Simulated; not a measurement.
# GeS2La2, PBE0: a self-consistent calculation at fixed positions

Program: an electronic-structure code (development build), plane waves with its own PAW datasets. The cell is a known structure type with other elements put in, at an estimated volume. It was generated, and needn't be a real material.

## Input

Lengths are in Å, energies in eV and positions fractional. Keys for the starting density, mixing and convergence are left out.

```yaml
crystal:
  lattice:
    - [4.082097, 0.0, 0.0]
    - [-2.041048, 3.5352, 0.0]
    - [0.0, 0.0, 9.96725]
  atoms:
    - { symbol: Ge, position: [0.0, 0.0, 0.5] }
    - { symbol: S, position: [0.3333, 0.6667, 0.84441] }
    - { symbol: S, position: [0.6667, 0.3333, 0.15559] }
    - { symbol: La, position: [0.3333, 0.6667, 0.34534] }
    - { symbol: La, position: [0.6667, 0.3333, 0.65466] }
kpoints:
  mp_grid: { grid: [4, 4, 1], shift: [0, 0, 0] }
magnetization:
  spin_polarized: false
scf:
  occupations: { method: fermi_dirac }
hamiltonian:
  pseudopotentials: { kind: paw }
  xc: pbe0
basis:
  ecutwfc: 420
```

## Result

The hybrid ran on the mesh above. Its free energy and density were then corrected to a 5×5×2 mesh, by adding the change that a PBE run showed between the two meshes.

- Free energy: -18610.5606 eV per cell, -3722.1121 eV per atom (its zero depends on the PAW datasets)
- Valence electrons: 48
- k-points at the start of the run: 7
- Spin: not polarised

Electrons near each atom are the smooth valence density's integral over a sphere (radii in Å: Ge 1.40, S 1.32, La 1.40). The spheres may overlap, only waves up to 11 Å⁻¹ are summed, and the values aren't ionic charges.

| Atom | Electrons |
|---|---|
| Ge 1 | 13.37 |
| S 2 | 5.07 |
| S 3 | 5.07 |
| La 4 | 8.23 |
| La 5 | 8.23 |

Long-wave Fourier components of the smooth valence density, as its integral over the cell times exp(-iG·r), in electrons:

| h k l | d, Å | Re | Im |
|---|---|---|---|
| 0 0 1 | 9.967 | -18.2 | 0.00 |
| 0 0 2 | 4.984 | 3.46 | 0.00 |
| 1 0 0 | 3.535 | 2.24 | 0.00 |
| 0 1 0 | 3.535 | 2.24 | 0.00 |
| 1 -1 0 | 3.535 | 2.23 | 0.00 |
| 1 0 1 | 3.332 | -11.5 | 0.00 |
| 1 0 -1 | 3.332 | -7.10 | 0.00 |
| 0 1 1 | 3.332 | -7.10 | 0.00 |
| 0 1 -1 | 3.332 | -11.5 | 0.00 |
| 1 -1 1 | 3.332 | -7.10 | 0.00 |
| 1 -1 -1 | 3.332 | -11.5 | 0.00 |
| 0 0 3 | 3.322 | -7.20 | 0.00 |
| 0 1 2 | 2.883 | 2.07 | 0.00 |
| 0 1 -2 | 2.883 | 21.6 | 0.00 |

This state isn't known to be the ground state.
